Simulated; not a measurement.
# Cs2Er2Cd2Hg6, r2SCAN: a self-consistent calculation at fixed positions

Program: an electronic-structure code (development build), plane waves with its own PAW datasets. The cell is a known structure type with other elements put in, then strained and with its atoms displaced. It was generated, and needn't be a real material.

## Input

Lengths are in Å, energies in eV and positions fractional. Keys for the starting density, mixing and convergence are left out.

```yaml
crystal:
  lattice:
    - [4.28015, -0.003286, 0.023311]
    - [2.146206, -8.00731, -0.028611]
    - [-0.060847, -0.056326, -11.255288]
  atoms:
    - { symbol: Cs, position: [0.74779, 0.518316, 0.753049] }
    - { symbol: Cs, position: [0.279946, 0.484848, 0.255963] }
    - { symbol: Er, position: [0.996858, 0.999089, 0.992888] }
    - { symbol: Er, position: [0.028386, 0.977786, 0.499664] }
    - { symbol: Cd, position: [0.455124, 0.085435, 0.75698] }
    - { symbol: Cd, position: [0.57932, 0.907886, 0.251191] }
    - { symbol: Hg, position: [0.371802, 0.251345, 0.946402] }
    - { symbol: Hg, position: [0.608743, 0.75631, 0.452847] }
    - { symbol: Hg, position: [0.631635, 0.771492, 0.042008] }
    - { symbol: Hg, position: [0.401294, 0.232651, 0.538597] }
    - { symbol: Hg, position: [0.062284, 0.878879, 0.75451] }
    - { symbol: Hg, position: [0.92862, 0.132452, 0.240512] }
kpoints:
  mp_grid: { grid: [4, 3, 2], shift: [0.0, 0.5, 0.0] }
magnetization:
  spin_polarized: false
scf:
  occupations: { method: fermi_dirac, width: 0.1028 }
  lower_state_search: standard
hamiltonian:
  pseudopotentials: { kind: paw }
  xc: r2scan
basis:
  ecutwfc: 500
```

## Result

- Free energy: -135068.9010 eV per cell, -11255.7418 eV per atom (its zero depends on the PAW datasets)
- Energy extrapolated to zero smearing: -135068.4123 eV per cell
- Valence electrons: 222
- k-points at the start of the run: 14
- Spin: not polarised

Electrons near each atom are the smooth valence density's integral over a sphere (radii in Å: Cs 1.40, Er 1.40, Cd 1.40, Hg 1.40). The spheres may overlap, only waves up to 11 Å⁻¹ are summed, and the values aren't ionic charges.

| Atom | Electrons |
|---|---|
| Cs 1 | 6.69 |
| Cs 2 | 6.70 |
| Er 3 | 20.05 |
| Er 4 | 20.04 |
| Cd 5 | 18.95 |
| Cd 6 | 18.93 |
| Hg 7 | 18.69 |
| Hg 8 | 18.74 |
| Hg 9 | 18.70 |
| Hg 10 | 18.64 |
| Hg 11 | 18.74 |
| Hg 12 | 18.68 |

Long-wave Fourier components of the smooth valence density, as its integral over the cell times exp(-iG·r), in electrons:

| h k l | d, Å | Re | Im |
|---|---|---|---|
| 0 0 1 | 11.254 | 1.89 | 1.26 |
| 0 1 0 | 8.005 | 88.6 | 2.79 |
| 0 1 1 | 6.555 | 13.7 | -1.37 |
| 0 1 -1 | 6.493 | -10.6 | -4.85 |
| 0 0 2 | 5.627 | 13.9 | 6.89 |
| 0 1 2 | 4.625 | -0.52 | 3.27 |
| 0 1 -2 | 4.582 | -0.93 | 2.72 |
| 1 1 0 | 4.136 | -12.6 | 4.21 |
| 1 0 0 | 4.133 | -13.8 | 2.37 |
| 0 2 0 | 4.003 | -4.45 | 7.55 |
| 1 0 -1 | 3.896 | -21.8 | 3.11 |
| 1 1 -1 | 3.893 | 16.6 | 1.80 |
| 1 1 1 | 3.873 | -20.9 | 2.92 |
| 1 0 1 | 3.863 | 30.4 | 3.65 |

This state isn't known to be the ground state.
